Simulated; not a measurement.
# Ag8, r2SCAN: a self-consistent calculation at fixed positions

Program: an electronic-structure code (development build), plane waves with its own PAW datasets. The cell is strained, with displaced atoms. It was generated, and needn't be a real material.

## Input

Lengths are in Å, energies in eV and positions fractional. Keys for the starting density, mixing and convergence are left out.

```yaml
crystal:
  lattice:
    - [-0.004482, 4.001618, 4.05916]
    - [4.248382, -0.029996, 4.084674]
    - [4.189425, 3.968175, 0.028961]
  atoms:
    - { symbol: Ag, position: [0.003554, 0.989549, 0.993241] }
    - { symbol: Ag, position: [0.976598, 0.009207, 0.506531] }
    - { symbol: Ag, position: [0.995879, 0.48766, 0.005495] }
    - { symbol: Ag, position: [0.99527, 0.500331, 0.518834] }
    - { symbol: Ag, position: [0.518002, 0.997478, 0.987126] }
    - { symbol: Ag, position: [0.508778, 0.983467, 0.511887] }
    - { symbol: Ag, position: [0.473945, 0.507144, 0.002943] }
    - { symbol: Ag, position: [0.498844, 0.50346, 0.503013] }
kpoints:
  mp_grid: { grid: [4, 4, 4], shift: [0.0, 0.0, 0.5] }
magnetization:
  spin_polarized: false
scf:
  occupations: { method: fermi_dirac }
  lower_state_search: "off"
hamiltonian:
  pseudopotentials: { kind: paw }
  xc: r2scan
basis:
  ecutwfc: 500
```

## Result

- Free energy: -60831.4004 eV per cell, -7603.9250 eV per atom (its zero depends on the PAW datasets)
- Energy extrapolated to zero smearing: -60831.3691 eV per cell
- Valence electrons: 152
- k-points at the start of the run: 32
- Spin: not polarised

Electrons near each atom are the smooth valence density's integral over a sphere (radii in Å: Ag 1.40). The spheres may overlap, only waves up to 11 Å⁻¹ are summed, and the values aren't ionic charges.

| Atom | Electrons |
|---|---|
| Ag 1 | 18.14 |
| Ag 2 | 18.15 |
| Ag 3 | 18.13 |
| Ag 4 | 18.13 |
| Ag 5 | 18.14 |
| Ag 6 | 18.14 |
| Ag 7 | 18.14 |
| Ag 8 | 18.13 |

Long-wave Fourier components of the smooth valence density, as its integral over the cell times exp(-iG·r), in electrons:

| h k l | d, Å | Re | Im |
|---|---|---|---|
| 0 1 0 | 4.765 | -0.08 | 1.90 |
| 1 0 0 | 4.727 | 0.15 | 2.83 |
| 1 1 1 | 4.720 | -0.14 | 0.03 |
| 0 0 1 | 4.676 | 0.09 | 5.13 |
| 0 1 1 | 4.221 | -0.16 | 2.05 |
| 1 1 0 | 4.057 | -0.01 | 2.32 |
| 1 0 1 | 3.999 | 0.18 | -3.89 |
| 1 2 1 | 2.944 | -0.26 | 4.58 |
| 1 -1 0 | 2.926 | -0.30 | 8.19 |
| 1 0 -1 | 2.906 | 0.74 | -3.48 |
| 1 1 2 | 2.881 | 0.20 | 4.59 |
| 2 1 1 | 2.850 | 0.60 | -7.56 |
| 0 1 -1 | 2.847 | 0.17 | -2.13 |
| 0 2 1 | 2.543 | -0.04 | 5.58 |

This state isn't known to be the ground state.
